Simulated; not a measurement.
# Er2Sr2Fe2S6, r2SCAN: a self-consistent calculation at fixed positions

Program: an electronic-structure code (development build), plane waves with its own PAW datasets. The cell is a known structure type with other elements put in, at an estimated volume. It was generated, and needn't be a real material.

## Input

Lengths are in Å, energies in eV and positions fractional. Keys for the starting density, mixing and convergence are left out.

```yaml
crystal:
  lattice:
    - [3.94973825, 0.0, 0.0]
    - [1.97486963, -6.51959472, 0.0]
    - [0.0, 0.0, -10.15659036]
  atoms:
    - { symbol: Er, position: [0.0, 0.0, 0.0] }
    - { symbol: Er, position: [0.0, 0.0, 0.5] }
    - { symbol: Sr, position: [0.74764, 0.50472, 0.75] }
    - { symbol: Sr, position: [0.25236, 0.49528, 0.25] }
    - { symbol: Fe, position: [0.47116, 0.05768, 0.75] }
    - { symbol: Fe, position: [0.52884, 0.94232, 0.25] }
    - { symbol: S, position: [0.3642, 0.2716, 0.9342] }
    - { symbol: S, position: [0.6358, 0.7284, 0.4342] }
    - { symbol: S, position: [0.6358, 0.7284, 0.0658] }
    - { symbol: S, position: [0.3642, 0.2716, 0.5658] }
    - { symbol: S, position: [0.0755, 0.849, 0.75] }
    - { symbol: S, position: [0.9245, 0.151, 0.25] }
kpoints:
  mp_grid: { grid: [5, 3, 2], shift: [0.5, 0.0, 0.5] }
magnetization:
  spin_polarized: false
scf:
  occupations: { method: fermi_dirac }
  lower_state_search: standard
hamiltonian:
  pseudopotentials: { kind: paw }
  xc: r2scan
basis:
  ecutwfc: 500
```

## Result

- Free energy: -45728.6144 eV per cell, -3810.7179 eV per atom (its zero depends on the PAW datasets)
- Energy extrapolated to zero smearing: -45728.1564 eV per cell
- Valence electrons: 132
- k-points at the start of the run: 8
- Spin: not polarised

Electrons near each atom are the smooth valence density's integral over a sphere (radii in Å: Er 1.40, Sr 1.40, Fe 1.40, S 1.32). The spheres may overlap, only waves up to 11 Å⁻¹ are summed, and the values aren't ionic charges.

| Atom | Electrons |
|---|---|
| Er 1 | 20.03 |
| Er 2 | 20.03 |
| Sr 3 | 7.99 |
| Sr 4 | 7.99 |
| Fe 5 | 15.68 |
| Fe 6 | 15.68 |
| S 7 | 5.42 |
| S 8 | 5.42 |
| S 9 | 5.42 |
| S 10 | 5.42 |
| S 11 | 5.48 |
| S 12 | 5.48 |

Long-wave Fourier components of the smooth valence density, as its integral over the cell times exp(-iG·r), in electrons:

| h k l | d, Å | Re | Im |
|---|---|---|---|
| 0 1 0 | 6.520 | 53.9 | 0.00 |
| 0 1 1 | 5.487 | 9.60 | 0.00 |
| 0 1 -1 | 5.487 | -9.60 | 0.00 |
| 0 0 2 | 5.078 | -1.98 | 0.00 |
| 0 1 2 | 4.006 | 15.8 | 0.00 |
| 0 1 -2 | 4.006 | 15.8 | 0.00 |
| 1 1 0 | 3.780 | 4.52 | 0.00 |
| 1 0 0 | 3.780 | 4.52 | 0.00 |
| 1 1 1 | 3.543 | -0.80 | 0.00 |
| 1 1 -1 | 3.543 | 0.80 | 0.00 |
| 1 0 1 | 3.543 | 0.80 | 0.00 |
| 1 0 -1 | 3.543 | -0.80 | 0.00 |
| 0 2 0 | 3.260 | 44.8 | 0.00 |
| 0 2 1 | 3.104 | 9.41 | 0.00 |

This state isn't known to be the ground state.
